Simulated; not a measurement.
# GdC2H6, r2SCAN: a self-consistent calculation at fixed positions

Program: an electronic-structure code (development build), plane waves with its own PAW datasets. The system is an isolated atom, molecule or cluster in a periodic box.

## Input

Lengths are in Å, energies in eV and positions fractional. Keys for the starting density, mixing and convergence are left out.

```yaml
crystal:
  lattice:
    - [14.692096, 0.0, 0.0]
    - [0.0, 17.198104, 0.0]
    - [0.0, 0.0, 15.943811]
  atoms:
    - { symbol: Gd, position: [0.481154672, 0.509442432, 0.495545374] }
    - { symbol: C, position: [0.426604578, 0.627805311, 0.408299513] }
    - { symbol: H, position: [0.486483039, 0.659994018, 0.39074436] }
    - { symbol: H, position: [0.387168567, 0.613809955, 0.356772771] }
    - { symbol: H, position: [0.390526371, 0.669247398, 0.452178424] }
    - { symbol: C, position: [0.536689575, 0.383508224, 0.580009049] }
    - { symbol: H, position: [0.612831433, 0.375443608, 0.571180415] }
    - { symbol: H, position: [0.51521653, 0.386838968, 0.643227229] }
    - { symbol: H, position: [0.508982326, 0.330752602, 0.546523336] }
kpoints:
  mp_grid: { grid: [1, 1, 1], shift: [0.0, 0.0, 0.0] }
magnetization:
  spin_polarized: false
scf:
  occupations: { method: fermi_dirac }
  lower_state_search: standard
hamiltonian:
  pseudopotentials: { kind: paw }
  xc: r2scan
basis:
  ecutwfc: 500
```

## Result

- Free energy: -9935.6370 eV per cell, -1103.9597 eV per atom (its zero depends on the PAW datasets)
- Energy extrapolated to zero smearing: -9935.5806 eV per cell
- Valence electrons: 32
- k-points at the start of the run: 1
- Spin: not polarised

Electrons near each atom are the smooth valence density's integral over a sphere (radii in Å: Gd 1.40, C 1.06, H 0.66). The spheres may overlap, only waves up to 11 Å⁻¹ are summed, and the values aren't ionic charges.

| Atom | Electrons |
|---|---|
| Gd 1 | 15.80 |
| C 2 | 4.42 |
| H 3 | 0.89 |
| H 4 | 0.94 |
| H 5 | 0.82 |
| C 6 | 4.30 |
| H 7 | 0.82 |
| H 8 | 0.91 |
| H 9 | 0.83 |

Long-wave Fourier components of the smooth valence density, as its integral over the cell times exp(-iG·r), in electrons:

| h k l | d, Å | Re | Im |
|---|---|---|---|
| 0 1 0 | 17.198 | -26.7 | 1.35 |
| 0 0 1 | 15.944 | -29.0 | -0.94 |
| 1 0 0 | 14.692 | -29.9 | -3.47 |
| 0 1 1 | 11.692 | 30.0 | -0.48 |
| 0 1 -1 | 11.692 | 19.2 | -1.64 |
| 1 1 0 | 11.171 | 28.9 | 1.91 |
| 1 -1 0 | 11.171 | 21.5 | 3.69 |
| 1 0 1 | 10.804 | 24.5 | 3.63 |
| 1 0 -1 | 10.804 | 29.9 | 2.45 |
| 1 1 1 | 9.149 | -29.3 | -2.84 |
| 1 1 -1 | 9.149 | -23.3 | -0.77 |
| 1 -1 1 | 9.149 | -13.5 | -2.86 |
| 1 -1 -1 | 9.149 | -26.8 | -3.56 |
| 0 2 0 | 8.599 | 15.1 | -1.82 |

This state isn't known to be the ground state.
